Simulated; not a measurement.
# Si2Rh2, PBE: a self-consistent calculation at fixed positions

Program: an electronic-structure code (development build), plane waves with its own PAW datasets. The cell is a crystal's, with a point defect. It was generated, and needn't be a real material.

## Input

Lengths are in Å, energies in eV and positions fractional. Keys for the starting density, mixing and convergence are left out.

```yaml
crystal:
  lattice:
    - [0.000924, 4.019071, -0.006131]
    - [4.033129, 0.000924, 0.000161]
    - [2.016827, 2.017541, -4.967298]
  atoms:
    - { symbol: Si, position: [0.324346, 0.396758, 0.242877] }
    - { symbol: Si, position: [0.585487, 0.641172, 0.765987] }
    - { symbol: Rh, position: [0.718358, 0.256096, 0.541494] }
    - { symbol: Rh, position: [0.248761, 0.689504, 0.506899] }
kpoints:
  mp_grid: { grid: [5, 5, 4], shift: [0.5, 0.0, 0.0] }
magnetization:
  spin_polarized: false
scf:
  occupations: { method: fermi_dirac }
  lower_state_search: "off"
hamiltonian:
  pseudopotentials: { kind: paw }
  xc: pbe
basis:
  ecutwfc: 420
```

## Result

- Free energy: -14078.1204 eV per cell, -3519.5301 eV per atom (its zero depends on the PAW datasets)
- Energy extrapolated to zero smearing: -14078.0948 eV per cell
- Valence electrons: 42
- k-points at the start of the run: 51
- Spin: not polarised

Electrons near each atom are the smooth valence density's integral over a sphere (radii in Å: Si 1.40, Rh 1.40). The spheres may overlap, only waves up to 11 Å⁻¹ are summed, and the values aren't ionic charges.

| Atom | Electrons |
|---|---|
| Si 1 | 3.71 |
| Si 2 | 3.87 |
| Rh 3 | 16.53 |
| Rh 4 | 16.56 |

Long-wave Fourier components of the smooth valence density, as its integral over the cell times exp(-iG·r), in electrons:

| h k l | d, Å | Re | Im |
|---|---|---|---|
| 0 0 1 | 4.964 | -27.6 | 4.28 |
| 0 1 0 | 3.737 | -7.51 | -0.59 |
| 0 1 1 | 3.736 | 5.40 | 0.51 |
| 1 0 1 | 3.729 | -2.86 | -0.64 |
| 1 0 0 | 3.721 | -4.55 | -0.87 |
| 1 1 1 | 2.848 | -18.0 | -2.18 |
| 1 -1 0 | 2.846 | -17.7 | 2.12 |
| 1 0 2 | 2.559 | 2.93 | -0.29 |
| 0 1 -1 | 2.558 | 2.58 | 0.52 |
| 0 1 2 | 2.558 | -6.76 | 0.81 |
| 1 0 -1 | 2.551 | 4.39 | 1.24 |
| 0 0 2 | 2.482 | 15.6 | -5.12 |
| 1 1 2 | 2.472 | 16.8 | -0.45 |
| 1 -1 1 | 2.471 | 17.0 | -3.75 |

This state isn't known to be the ground state.
